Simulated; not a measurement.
# YV2O8K3, PBE: a self-consistent calculation at fixed positions

Program: an electronic-structure code (development build), plane waves with its own PAW datasets. The cell is disordered. It was generated, and needn't be a real material.

## Input

Lengths are in Å, energies in eV and positions fractional. Keys for the starting density, mixing and convergence are left out.

```yaml
crystal:
  lattice:
    - [5.88503, -0.62833, -0.232936]
    - [0.578533, 7.647197, -0.192314]
    - [0.845527, -0.358139, 5.216057]
  atoms:
    - { symbol: "Y", position: [0.703266, 0.202522, 0.334527] }
    - { symbol: V, position: [0.475283, 0.817589, 0.416944] }
    - { symbol: V, position: [0.08369, 0.454867, 0.619478] }
    - { symbol: O, position: [0.347147, 0.391347, 0.174755] }
    - { symbol: O, position: [0.475218, 0.481711, 0.436898] }
    - { symbol: O, position: [0.410909, 0.326822, 0.67719] }
    - { symbol: O, position: [0.793377, 0.050538, 0.782664] }
    - { symbol: O, position: [0.085899, 0.118042, 0.44146] }
    - { symbol: O, position: [0.826871, 0.924172, 0.490984] }
    - { symbol: O, position: [0.553679, 0.276958, 0.931744] }
    - { symbol: O, position: [0.838359, 0.344996, 0.932571] }
    - { symbol: K, position: [0.22077, 0.053546, 0.87321] }
    - { symbol: K, position: [0.57457, 0.612741, 0.87612] }
    - { symbol: K, position: [0.038891, 0.688868, 0.179894] }
kpoints:
  mp_grid: { grid: [3, 3, 4], shift: [0.5, 0.0, 0.0] }
magnetization:
  spin_polarized: false
scf:
  occupations: { method: fermi_dirac }
  lower_state_search: "off"
hamiltonian:
  pseudopotentials: { kind: paw }
  xc: pbe
basis:
  ecutwfc: 420
```

## Result

- Free energy: -18804.1725 eV per cell, -1343.1552 eV per atom (its zero depends on the PAW datasets)
- Energy extrapolated to zero smearing: -18803.8299 eV per cell
- Valence electrons: 112
- k-points at the start of the run: 19
- Spin: not polarised

Electrons near each atom are the smooth valence density's integral over a sphere (radii in Å: Y 1.40, V 1.40, O 0.95, K 1.40). The spheres may overlap, only waves up to 11 Å⁻¹ are summed, and the values aren't ionic charges.

| Atom | Electrons |
|---|---|
| Y 1 | 8.67 |
| V 2 | 11.67 |
| V 3 | 11.64 |
| O 4 | 5.37 |
| O 5 | 5.43 |
| O 6 | 5.48 |
| O 7 | 5.34 |
| O 8 | 5.38 |
| O 9 | 5.41 |
| O 10 | 5.41 |
| O 11 | 5.46 |
| K 12 | 7.92 |
| K 13 | 7.96 |
| K 14 | 7.90 |

Long-wave Fourier components of the smooth valence density, as its integral over the cell times exp(-iG·r), in electrons:

| h k l | d, Å | Re | Im |
|---|---|---|---|
| 0 1 0 | 7.645 | -7.32 | -14.5 |
| 1 0 0 | 5.874 | -8.61 | 0.60 |
| 0 0 1 | 5.238 | -12.9 | 4.24 |
| 1 -1 0 | 4.703 | 3.74 | 9.80 |
| 1 1 0 | 4.614 | 7.43 | 6.43 |
| 0 1 -1 | 4.485 | -14.6 | -2.87 |
| 1 0 1 | 4.178 | -0.47 | 6.31 |
| 0 1 1 | 4.174 | 5.22 | -7.54 |
| 0 2 0 | 3.823 | 1.51 | 7.02 |
| 1 -1 1 | 3.788 | -1.96 | -16.1 |
| 1 0 -1 | 3.687 | 0.00 | 0.13 |
| 1 1 1 | 3.555 | 10.6 | -7.36 |
| 1 1 -1 | 3.376 | 0.50 | 3.25 |
| 1 -1 -1 | 3.268 | -0.34 | -25.8 |

This state isn't known to be the ground state.
